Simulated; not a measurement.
# DyGe6Mn6P, PBE: a self-consistent calculation at fixed positions

Program: an electronic-structure code (development build), plane waves with its own PAW datasets. The cell is a crystal's, with a point defect. It was generated, and needn't be a real material.

## Input

Lengths are in Å, energies in eV and positions fractional. Keys for the starting density, mixing and convergence are left out.

```yaml
crystal:
  lattice:
    - [2.744435, 4.65555, 0.011687]
    - [-2.7989, 4.686995, -0.060216]
    - [0.112549, -0.043856, 8.22377]
  atoms:
    - { symbol: Dy, position: [0.972907, 0.031495, 0.993571] }
    - { symbol: Ge, position: [0.297231, 0.383308, 0.488445] }
    - { symbol: Ge, position: [0.655711, 0.653559, 0.482131] }
    - { symbol: Ge, position: [0.34348, 0.317797, 0.996056] }
    - { symbol: Ge, position: [0.687417, 0.657626, 0.990387] }
    - { symbol: Ge, position: [0.995235, 0.01557, 0.343018] }
    - { symbol: Ge, position: [0.014728, 0.01329, 0.6553] }
    - { symbol: Mn, position: [0.531231, 0.479106, 0.263018] }
    - { symbol: Mn, position: [0.489472, 0.006164, 0.25165] }
    - { symbol: Mn, position: [0.988558, 0.479985, 0.24342] }
    - { symbol: Mn, position: [0.02971, 0.503818, 0.76235] }
    - { symbol: Mn, position: [0.501221, 0.996784, 0.762595] }
    - { symbol: Mn, position: [0.488211, 0.507013, 0.732209] }
    - { symbol: P, position: [0.269527, 0.029959, 0.521836] }
kpoints:
  mp_grid: { grid: [4, 4, 3], shift: [0.0, 0.5, 0.0] }
magnetization:
  spin_polarized: false
scf:
  occupations: { method: fermi_dirac }
  lower_state_search: "off"
hamiltonian:
  pseudopotentials: { kind: paw }
  xc: pbe
basis:
  ecutwfc: 420
```

## Result

- Free energy: -60512.6709 eV per cell, -4322.3336 eV per atom (its zero depends on the PAW datasets)
- Energy extrapolated to zero smearing: -60511.9508 eV per cell
- Valence electrons: 199
- k-points at the start of the run: 24
- Spin: not polarised

Electrons near each atom are the smooth valence density's integral over a sphere (radii in Å: Dy 1.40, Ge 1.40, Mn 1.40, P 1.39). The spheres may overlap, only waves up to 11 Å⁻¹ are summed, and the values aren't ionic charges.

| Atom | Electrons |
|---|---|
| Dy 1 | 17.95 |
| Ge 2 | 13.57 |
| Ge 3 | 13.49 |
| Ge 4 | 13.16 |
| Ge 5 | 13.13 |
| Ge 6 | 13.28 |
| Ge 7 | 13.74 |
| Mn 8 | 14.72 |
| Mn 9 | 14.61 |
| Mn 10 | 14.69 |
| Mn 11 | 14.60 |
| Mn 12 | 14.72 |
| Mn 13 | 14.56 |
| P 14 | 6.61 |

Long-wave Fourier components of the smooth valence density, as its integral over the cell times exp(-iG·r), in electrons:

| h k l | d, Å | Re | Im |
|---|---|---|---|
| 0 0 1 | 8.221 | -0.37 | -0.15 |
| 0 1 0 | 4.790 | -9.66 | -7.75 |
| 1 0 0 | 4.743 | -7.61 | -2.35 |
| 1 1 0 | 4.671 | -8.72 | -7.26 |
| 0 1 -1 | 4.191 | 9.85 | -5.52 |
| 1 0 1 | 4.140 | 11.8 | 8.76 |
| 0 0 2 | 4.111 | -18.5 | 8.77 |
| 0 1 1 | 4.089 | 0.91 | -2.14 |
| 1 1 -1 | 4.079 | 0.65 | 3.76 |
| 1 0 -1 | 4.077 | -1.99 | 7.42 |
| 1 1 1 | 4.043 | -9.36 | 5.04 |
| 0 1 -2 | 3.164 | 6.72 | 1.62 |
| 1 0 2 | 3.134 | 5.36 | -1.26 |
| 1 1 -2 | 3.102 | 8.00 | 4.02 |

This state isn't known to be the ground state.
